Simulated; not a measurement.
# Li2AgAl, r2SCAN +U with spin-orbit coupling: a self-consistent calculation at fixed positions

Program: an electronic-structure code (development build), plane waves with its own PAW datasets. The cell is strained, with displaced atoms. It was generated, and needn't be a real material.

## Input

Lengths are in Å, energies in eV and positions fractional. Keys for the starting density, mixing and convergence are left out.

```yaml
crystal:
  lattice:
    - [-0.014051, 3.253629, 3.274358]
    - [3.159223, 0.026566, 3.233741]
    - [3.177456, 3.231245, 0.008333]
  atoms:
    - { symbol: Li, position: [0.466785, 0.526657, 0.490895] }
    - { symbol: Ag, position: [0.82118, 0.722396, 0.663188] }
    - { symbol: Al, position: [0.046598, 0.976087, 0.975721] }
    - { symbol: Li, position: [0.208527, 0.241701, 0.355998] }
kpoints:
  mp_grid: { grid: [5, 5, 5], shift: [0.5, 0.5, 0.0] }
magnetization:
  noncollinear: true
  spin_orbit: true
scf:
  occupations: { method: fermi_dirac }
hamiltonian:
  pseudopotentials: { kind: paw_fr }
  xc: r2scan
  hubbard:
    projectors: all-electron-ortho-atomic
    sites: [{ species: Ag, l: d, u_eff: 5.96 }]
basis:
  ecutwfc: 500
```

## Result

- Free energy: -8546.5464 eV per cell, -2136.6366 eV per atom (its zero depends on the PAW datasets)
- Energy extrapolated to zero smearing: -8546.5270 eV per cell
- Valence electrons: 28
- k-points at the start of the run: 63
- Spin: spinor wavefunctions, with every site's spin moment under 0.01 μB

Electrons near each atom are the smooth valence density's integral over a sphere (radii in Å: Li 1.40, Ag 1.40, Al 1.40). The spheres may overlap, only waves up to 11 Å⁻¹ are summed, and the values aren't ionic charges.

| Atom | Electrons |
|---|---|
| Li 1 | 2.77 |
| Ag 2 | 18.23 |
| Al 3 | 1.97 |
| Li 4 | 2.89 |

Eigenvalues of the Hubbard occupation matrices (spin and orbital together):

- Ag 2 4d: 0.98 0.98 0.98 0.98 0.98 0.98 0.99 0.99 0.99 0.99

Long-wave Fourier components of the smooth valence density, as the integral over the cell of the density times exp(-iG·r), in electrons:

| h k l | d, Å | Re | Im |
|---|---|---|---|
| 1 0 0 | 3.745 | 5.78 | 10.3 |
| 1 1 1 | 3.723 | 3.55 | -12.2 |
| 0 0 1 | 3.711 | -9.95 | 10.8 |
| 0 1 0 | 3.683 | -3.48 | 12.6 |
| 1 1 0 | 3.249 | -12.1 | 3.00 |
| 1 0 1 | 3.229 | -12.5 | -0.11 |
| 0 1 1 | 3.175 | -8.97 | -7.61 |
| 2 1 1 | 2.308 | 12.9 | -1.42 |
| 1 0 -1 | 2.283 | 7.75 | -6.70 |
| 0 1 -1 | 2.273 | 11.7 | -2.89 |
| 1 1 2 | 2.266 | 8.93 | 6.00 |
| 1 -1 0 | 2.262 | 10.8 | -4.74 |
| 1 2 1 | 2.260 | 11.8 | 3.61 |
| 2 1 0 | 1.968 | -7.73 | -5.18 |

This state isn't known to be the ground state.
